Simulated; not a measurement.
# La2Cu2Si6Ru4F12, a composed functional: a self-consistent calculation at fixed positions

Program: an electronic-structure code (development build), plane waves with its own PAW datasets. The cell is a stack of two films. It was generated, and needn't be a real material.

## Input

Lengths are in Å, energies in eV and positions fractional. Keys for the starting density, mixing and convergence are left out.

```yaml
crystal:
  lattice:
    - [4.639212, 0.01498, -0.035524]
    - [2.303536, -4.972639, -0.130746]
    - [-0.135503, 0.401809, 17.482415]
  atoms:
    - { symbol: La, position: [0.859148, 0.940401, 0.114562] }
    - { symbol: La, position: [0.723327, 0.221487, 0.339255] }
    - { symbol: Cu, position: [0.215724, 0.274153, 0.196924] }
    - { symbol: Cu, position: [0.058097, 0.531553, 0.42921] }
    - { symbol: Si, position: [0.56329, 0.494785, 0.17429] }
    - { symbol: Si, position: [0.457694, 0.793567, 0.396457] }
    - { symbol: Si, position: [0.142935, 0.366458, 0.057001] }
    - { symbol: Si, position: [0.024685, 0.642625, 0.285082] }
    - { symbol: Si, position: [0.52241, 0.586015, 0.021666] }
    - { symbol: Si, position: [0.384275, 0.861638, 0.251152] }
    - { symbol: Ru, position: [0.977203, 0.936714, 0.497614] }
    - { symbol: Ru, position: [0.306734, 0.272376, 0.751573] }
    - { symbol: Ru, position: [0.64293, 0.62631, 0.624592] }
    - { symbol: Ru, position: [0.991082, 0.932573, 0.875554] }
    - { symbol: F, position: [0.642334, 0.307177, 0.686653] }
    - { symbol: F, position: [0.97573, 0.624514, 0.938982] }
    - { symbol: F, position: [0.332894, 0.95416, 0.689803] }
    - { symbol: F, position: [0.676418, 0.298101, 0.941437] }
    - { symbol: F, position: [0.993052, 0.588404, 0.689619] }
    - { symbol: F, position: [0.329228, 0.928902, 0.938916] }
    - { symbol: F, position: [0.686226, 0.939047, 0.558078] }
    - { symbol: F, position: [0.01049, 0.271727, 0.818013] }
    - { symbol: F, position: [0.985175, 0.26304, 0.567311] }
    - { symbol: F, position: [0.299706, 0.621322, 0.817036] }
    - { symbol: F, position: [0.341881, 0.627104, 0.566669] }
    - { symbol: F, position: [0.66218, 0.954728, 0.81596] }
kpoints:
  mp_grid: { grid: [4, 4, 1], shift: [0.0, 0.5, 0.5] }
magnetization:
  spin_polarized: false
scf:
  occupations: { method: gaussian, width: 0.0128 }
  lower_state_search: "off"
hamiltonian:
  pseudopotentials: { kind: paw }
  xc:
    exchange: { pbe: { weight: 1.0, kappa: 0.818, mu: 0.1303 } }
    correlation: pbesol
basis:
  ecutwfc: 420
```

## Result

- Free energy: -62145.8712 eV per cell, -2390.2258 eV per atom (its zero depends on the PAW datasets)
- Energy extrapolated to zero smearing: -62145.8695 eV per cell
- Valence electrons: 232
- k-points at the start of the run: 8
- Spin: not polarised

Electrons near each atom are the smooth valence density's integral over a sphere (radii in Å: La 1.40, Cu 1.40, Si 1.40, Ru 1.40, F 0.96). The spheres may overlap, only waves up to 11 Å⁻¹ are summed, and the values aren't ionic charges.

| Atom | Electrons |
|---|---|
| La 1 | 8.24 |
| La 2 | 8.26 |
| Cu 3 | 18.86 |
| Cu 4 | 18.46 |
| Si 5 | 3.45 |
| Si 6 | 3.13 |
| Si 7 | 3.07 |
| Si 8 | 3.31 |
| Si 9 | 3.11 |
| Si 10 | 3.59 |
| Ru 11 | 15.55 |
| Ru 12 | 15.39 |
| Ru 13 | 15.72 |
| Ru 14 | 15.57 |
| F 15 | 6.68 |
| F 16 | 6.63 |
| F 17 | 6.70 |
| F 18 | 6.66 |
| F 19 | 6.72 |
| F 20 | 6.69 |
| F 21 | 6.82 |
| F 22 | 6.74 |
| F 23 | 6.64 |
| F 24 | 6.68 |
| F 25 | 6.83 |
| F 26 | 6.76 |

Long-wave Fourier components of the smooth valence density, as its integral over the cell times exp(-iG·r), in electrons:

| h k l | d, Å | Re | Im |
|---|---|---|---|
| 0 0 1 | 17.467 | -17.9 | 34.8 |
| 0 0 2 | 8.734 | -6.64 | 2.03 |
| 0 0 3 | 5.822 | -25.0 | 11.6 |
| 0 1 0 | 4.976 | -4.55 | -4.83 |
| 0 1 -1 | 4.844 | 26.7 | -18.3 |
| 0 1 1 | 4.729 | 4.14 | -7.02 |
| 0 1 -2 | 4.411 | 10.5 | 25.8 |
| 0 0 4 | 4.367 | -8.08 | 24.4 |
| 0 1 2 | 4.241 | -1.34 | 41.3 |
| 1 0 0 | 4.216 | 31.0 | -12.3 |
| 1 1 0 | 4.193 | -11.7 | 14.9 |
| 1 1 -1 | 4.109 | -2.58 | -9.90 |
| 1 0 1 | 4.103 | -13.4 | -18.1 |
| 1 0 -1 | 4.093 | -0.87 | 1.37 |

This state isn't known to be the ground state.
